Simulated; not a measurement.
# Nb4O5FK, PBE: a self-consistent calculation at fixed positions

Program: an electronic-structure code (development build), plane waves with its own PAW datasets. The cell is a slab in vacuum. It was generated, and needn't be a real material.

## Input

Lengths are in Å, energies in eV and positions fractional. Keys for the starting density, mixing and convergence are left out.

```yaml
crystal:
  lattice:
    - [9.549176, 0.0, 0.0]
    - [0.042552, 4.24169, 0.0]
    - [0.0, 0.0, 16.621082]
  atoms:
    - { symbol: Nb, position: [0.100708, 0.49554, 0.129175] }
    - { symbol: Nb, position: [0.036781, 0.029922, 0.024293] }
    - { symbol: O, position: [0.121419, 0.990296, 0.131139] }
    - { symbol: Nb, position: [0.409571, 0.464967, 0.19649] }
    - { symbol: Nb, position: [0.827055, 0.482569, 0.079876] }
    - { symbol: F, position: [0.619329, 0.541575, 0.141709] }
    - { symbol: O, position: [0.421312, 0.998863, 0.201297] }
    - { symbol: O, position: [0.335768, 0.490186, 0.074748] }
    - { symbol: O, position: [0.847479, 0.045297, 0.083457] }
    - { symbol: O, position: [0.92801, 0.525162, 0.200159] }
    - { symbol: K, position: [0.526659, 0.014662, 0.018477] }
kpoints:
  mp_grid: { grid: [2, 4, 1], shift: [0.5, 0.0, 0.0] }
magnetization:
  spin_polarized: false
scf:
  occupations: { method: fermi_dirac }
  lower_state_search: "off"
hamiltonian:
  pseudopotentials: { kind: paw }
  xc: pbe
basis:
  ecutwfc: 420
```

## Result

- Free energy: -23390.9958 eV per cell, -2126.4542 eV per atom (its zero depends on the PAW datasets)
- Energy extrapolated to zero smearing: -23390.8437 eV per cell
- Valence electrons: 98
- k-points at the start of the run: 4
- Spin: not polarised

Electrons near each atom are the smooth valence density's integral over a sphere (radii in Å: Nb 1.40, O 0.95, F 0.96, K 1.40). The spheres may overlap, only waves up to 11 Å⁻¹ are summed, and the values aren't ionic charges.

| Atom | Electrons |
|---|---|
| Nb 1 | 11.47 |
| Nb 2 | 11.55 |
| O 3 | 5.71 |
| Nb 4 | 11.15 |
| Nb 5 | 11.49 |
| F 6 | 6.68 |
| O 7 | 5.58 |
| O 8 | 5.50 |
| O 9 | 5.74 |
| O 10 | 5.52 |
| K 11 | 7.80 |

Long-wave Fourier components of the smooth valence density, as the integral over the cell of the density times exp(-iG·r), in electrons:

| h k l | d, Å | Re | Im |
|---|---|---|---|
| 0 0 1 | 16.621 | 67.6 | -57.1 |
| 1 0 0 | 9.549 | 8.70 | -4.02 |
| 0 0 2 | 8.310 | 10.5 | -63.4 |
| 1 0 1 | 8.280 | 5.83 | -0.11 |
| 1 0 -1 | 8.280 | 17.1 | 1.45 |
| 1 0 2 | 6.269 | 10.6 | -0.92 |
| 1 0 -2 | 6.269 | 14.9 | 16.3 |
| 0 0 3 | 5.540 | -18.0 | -29.7 |
| 1 0 3 | 4.792 | 10.4 | -9.61 |
| 1 0 -3 | 4.792 | -2.09 | 23.1 |
| 2 0 0 | 4.774 | 19.3 | 8.09 |
| 2 0 1 | 4.589 | 20.4 | -8.74 |
| 2 0 -1 | 4.589 | 3.50 | 10.7 |
| 0 1 0 | 4.242 | -12.6 | -4.42 |

This state isn't known to be the ground state.
